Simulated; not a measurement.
# Sb, PBE: a self-consistent calculation at fixed positions

Program: an electronic-structure code (development build), plane waves with its own PAW datasets. The system is an isolated atom, molecule or cluster in a periodic box.

## Input

Lengths are in Å, energies in eV and positions fractional. Keys for the starting density, mixing and convergence are left out.

```yaml
crystal:
  lattice:
    - [8.444047, 0.0, 0.0]
    - [0.0, 7.661556, 0.0]
    - [0.0, 0.0, 5.986007]
  atoms:
    - { symbol: Sb, position: [0.927812, 0.880612, 0.683428] }
kpoints:
  mp_grid: { grid: [1, 1, 1], shift: [0.0, 0.0, 0.0] }
magnetization:
  spin_polarized: false
scf:
  occupations: { method: fermi_dirac }
  lower_state_search: "off"
hamiltonian:
  pseudopotentials: { kind: paw }
  xc: pbe
basis:
  ecutwfc: 420
```

## Result

- Free energy: -6480.6561 eV per cell, -6480.6561 eV per atom (its zero depends on the PAW datasets)
- Energy extrapolated to zero smearing: -6480.4514 eV per cell
- Valence electrons: 15
- k-points at the start of the run: 1
- Spin: not polarised

Electrons near each atom are the smooth valence density's integral over a sphere (radii in Å: Sb 1.40). The spheres may overlap, only waves up to 11 Å⁻¹ are summed, and the values aren't ionic charges.

| Atom | Electrons |
|---|---|
| Sb 1 | 12.80 |

Long-wave Fourier components of the smooth valence density, as its integral over the cell times exp(-iG·r), in electrons:

| h k l | d, Å | Re | Im |
|---|---|---|---|
| 1 0 0 | 8.444 | 12.3 | 6.02 |
| 0 1 0 | 7.662 | 9.88 | 9.21 |
| 0 0 1 | 5.986 | -5.20 | 11.7 |
| 1 1 0 | 5.674 | 4.48 | 11.6 |
| 1 -1 0 | 5.674 | 11.9 | -3.65 |
| 1 0 1 | 4.883 | -9.10 | 7.65 |
| 1 0 -1 | 4.883 | 0.42 | -11.9 |
| 0 1 1 | 4.717 | -10.8 | 4.59 |
| 0 1 -1 | 4.717 | 3.82 | -11.1 |
| 2 0 0 | 4.222 | 6.77 | 8.65 |
| 1 1 1 | 4.118 | -10.9 | -0.56 |
| 1 1 -1 | 4.118 | 7.74 | -7.74 |
| 1 -1 1 | 4.118 | -1.33 | 10.9 |
| 1 -1 -1 | 4.118 | -7.17 | -8.27 |

This state isn't known to be the ground state.
